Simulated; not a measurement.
# Rh10Hf6, r2SCAN: a self-consistent calculation at fixed positions

Program: an electronic-structure code (development build), plane waves with its own PAW datasets. The cell is a slab in vacuum. It was generated, and needn't be a real material.

## Input

Lengths are in Å, energies in eV and positions fractional. Keys for the starting density, mixing and convergence are left out.

```yaml
crystal:
  lattice:
    - [10.691629, 0.0, 0.0]
    - [-0.069034, -5.580704, 0.0]
    - [0.0, 0.0, 14.480285]
  atoms:
    - { symbol: Rh, position: [0.380465, 0.287582, 0.228701] }
    - { symbol: Rh, position: [0.621193, 0.678075, 0.229857] }
    - { symbol: Rh, position: [0.124706, 0.790458, 0.225148] }
    - { symbol: Rh, position: [0.888178, 0.162949, 0.23203] }
    - { symbol: Hf, position: [0.002903, 0.988482, 0.071113] }
    - { symbol: Hf, position: [0.509167, 0.520578, 0.068892] }
    - { symbol: Hf, position: [0.129403, 0.347449, 0.234114] }
    - { symbol: Hf, position: [0.875422, 0.626077, 0.222889] }
    - { symbol: Hf, position: [0.349292, 0.833974, 0.226075] }
    - { symbol: Hf, position: [0.627758, 0.155158, 0.224324] }
    - { symbol: Rh, position: [0.499313, 0.971099, 0.075105] }
    - { symbol: Rh, position: [0.991901, 0.501925, 0.075373] }
    - { symbol: Rh, position: [0.224243, 0.113291, 0.070592] }
    - { symbol: Rh, position: [0.764079, 0.895719, 0.071632] }
    - { symbol: Rh, position: [0.279117, 0.610866, 0.080533] }
    - { symbol: Rh, position: [0.732778, 0.378081, 0.086794] }
kpoints:
  mp_grid: { grid: [2, 3, 1], shift: [0.0, 0.5, 0.0] }
magnetization:
  spin_polarized: false
scf:
  occupations: { method: gaussian, width: 0.0589 }
  lower_state_search: "off"
hamiltonian:
  pseudopotentials: { kind: paw }
  xc: r2scan
basis:
  ecutwfc: 500
```

## Result

- Free energy: -158547.8423 eV per cell, -9909.2401 eV per atom (its zero depends on the PAW datasets)
- Energy extrapolated to zero smearing: -158547.8299 eV per cell
- Valence electrons: 326
- k-points at the start of the run: 4
- Spin: not polarised

Electrons near each atom are the smooth valence density's integral over a sphere (radii in Å: Rh 1.40, Hf 1.40). The spheres may overlap, only waves up to 11 Å⁻¹ are summed, and the values aren't ionic charges.

| Atom | Electrons |
|---|---|
| Rh 1 | 16.29 |
| Rh 2 | 16.25 |
| Rh 3 | 16.50 |
| Rh 4 | 16.29 |
| Hf 5 | 24.02 |
| Hf 6 | 24.06 |
| Hf 7 | 23.92 |
| Hf 8 | 23.97 |
| Hf 9 | 24.09 |
| Hf 10 | 23.91 |
| Rh 11 | 16.24 |
| Rh 12 | 16.24 |
| Rh 13 | 16.18 |
| Rh 14 | 16.13 |
| Rh 15 | 16.27 |
| Rh 16 | 16.31 |

Long-wave Fourier components of the smooth valence density, as its integral over the cell times exp(-iG·r), in electrons:

| h k l | d, Å | Re | Im |
|---|---|---|---|
| 0 0 1 | 14.480 | 158 | -234 |
| 1 0 0 | 10.691 | 2.56 | -1.61 |
| 1 0 1 | 8.601 | -2.87 | -1.09 |
| 1 0 -1 | 8.601 | 1.49 | 4.71 |
| 0 0 2 | 7.240 | -67.9 | -158 |
| 1 0 2 | 5.995 | -0.59 | 4.40 |
| 1 0 -2 | 5.995 | -6.24 | 3.08 |
| 0 1 0 | 5.581 | -2.50 | 5.11 |
| 2 0 0 | 5.345 | 12.7 | -3.05 |
| 0 1 1 | 5.207 | 2.44 | 11.0 |
| 0 1 -1 | 5.207 | 0.17 | 2.70 |
| 2 0 1 | 5.015 | 13.4 | -2.53 |
| 2 0 -1 | 5.015 | 17.4 | 0.47 |
| 1 -1 0 | 4.973 | -2.87 | 0.49 |

This state isn't known to be the ground state.
